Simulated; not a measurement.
# Dy10Si6, PBEsol: a self-consistent calculation at fixed positions

Program: an electronic-structure code (development build), plane waves with its own PAW datasets. The cell is strained, with displaced atoms. It was generated, and needn't be a real material.

## Input

Lengths are in Å, energies in eV and positions fractional. Keys for the starting density, mixing and convergence are left out.

```yaml
crystal:
  lattice:
    - [4.209241, 7.303148, 0.015602]
    - [-4.19526, 7.295076, 0.0712]
    - [-0.041735, 0.037619, 6.363244]
  atoms:
    - { symbol: Dy, position: [0.664906, 0.663283, 0.99734] }
    - { symbol: Dy, position: [0.324164, 0.330379, 0.484848] }
    - { symbol: Dy, position: [0.338681, 0.327027, 0.010915] }
    - { symbol: Dy, position: [0.659438, 0.665721, 0.481858] }
    - { symbol: Dy, position: [0.252124, 0.765945, 0.256806] }
    - { symbol: Dy, position: [0.249182, 0.999478, 0.753137] }
    - { symbol: Dy, position: [0.998038, 0.226247, 0.24931] }
    - { symbol: Dy, position: [0.768497, 0.230296, 0.764792] }
    - { symbol: Dy, position: [0.768707, 0.99318, 0.241446] }
    - { symbol: Dy, position: [1.6e-05, 0.755081, 0.749561] }
    - { symbol: Si, position: [0.610614, 0.371022, 0.263167] }
    - { symbol: Si, position: [0.606838, 0.002656, 0.760791] }
    - { symbol: Si, position: [0.992181, 0.598758, 0.239718] }
    - { symbol: Si, position: [0.396464, 0.60689, 0.735166] }
    - { symbol: Si, position: [0.398651, 0.00022, 0.255397] }
    - { symbol: Si, position: [0.997771, 0.392787, 0.758368] }
kpoints:
  mp_grid: { grid: [3, 3, 3], shift: [0.0, 0.5, 0.0] }
magnetization:
  spin_polarized: false
scf:
  occupations: { method: fermi_dirac }
  lower_state_search: "off"
hamiltonian:
  pseudopotentials: { kind: paw }
  xc: pbesol
basis:
  ecutwfc: 420
```

## Result

- Free energy: -108668.6981 eV per cell, -6791.7936 eV per atom (its zero depends on the PAW datasets)
- Energy extrapolated to zero smearing: -108665.0409 eV per cell
- Valence electrons: 224
- k-points at the start of the run: 14
- Spin: not polarised

Electrons near each atom are the smooth valence density's integral over a sphere (radii in Å: Dy 1.40, Si 1.40). The spheres may overlap, only waves up to 11 Å⁻¹ are summed, and the values aren't ionic charges.

| Atom | Electrons |
|---|---|
| Dy 1 | 17.97 |
| Dy 2 | 17.97 |
| Dy 3 | 17.98 |
| Dy 4 | 17.98 |
| Dy 5 | 17.91 |
| Dy 6 | 17.91 |
| Dy 7 | 17.92 |
| Dy 8 | 17.90 |
| Dy 9 | 17.93 |
| Dy 10 | 17.89 |
| Si 11 | 3.28 |
| Si 12 | 3.24 |
| Si 13 | 3.23 |
| Si 14 | 3.22 |
| Si 15 | 3.31 |
| Si 16 | 3.23 |

Long-wave Fourier components of the smooth valence density, as the integral over the cell of the density times exp(-iG·r), in electrons:

| h k l | d, Å | Re | Im |
|---|---|---|---|
| 1 1 0 | 7.299 | 0.95 | -3.14 |
| 1 0 0 | 7.290 | -0.27 | -0.31 |
| 0 1 0 | 7.277 | 4.27 | -0.25 |
| 0 0 1 | 6.362 | 2.29 | -4.68 |
| 0 1 1 | 4.832 | 0.74 | -2.08 |
| 1 1 1 | 4.824 | -0.01 | 0.70 |
| 1 0 -1 | 4.807 | 0.61 | 1.58 |
| 1 0 1 | 4.780 | -0.55 | 6.42 |
| 1 1 -1 | 4.768 | 1.52 | 2.05 |
| 0 1 -1 | 4.749 | 2.29 | -2.88 |
| 2 1 0 | 4.215 | 27.6 | 6.32 |
| 1 2 0 | 4.207 | 32.3 | -0.20 |
| 1 -1 0 | 4.202 | 30.0 | 1.86 |
| 2 2 0 | 3.649 | -51.4 | -6.67 |

This state isn't known to be the ground state. Spin polarisation was switched off, and a magnetic state may lie much lower.
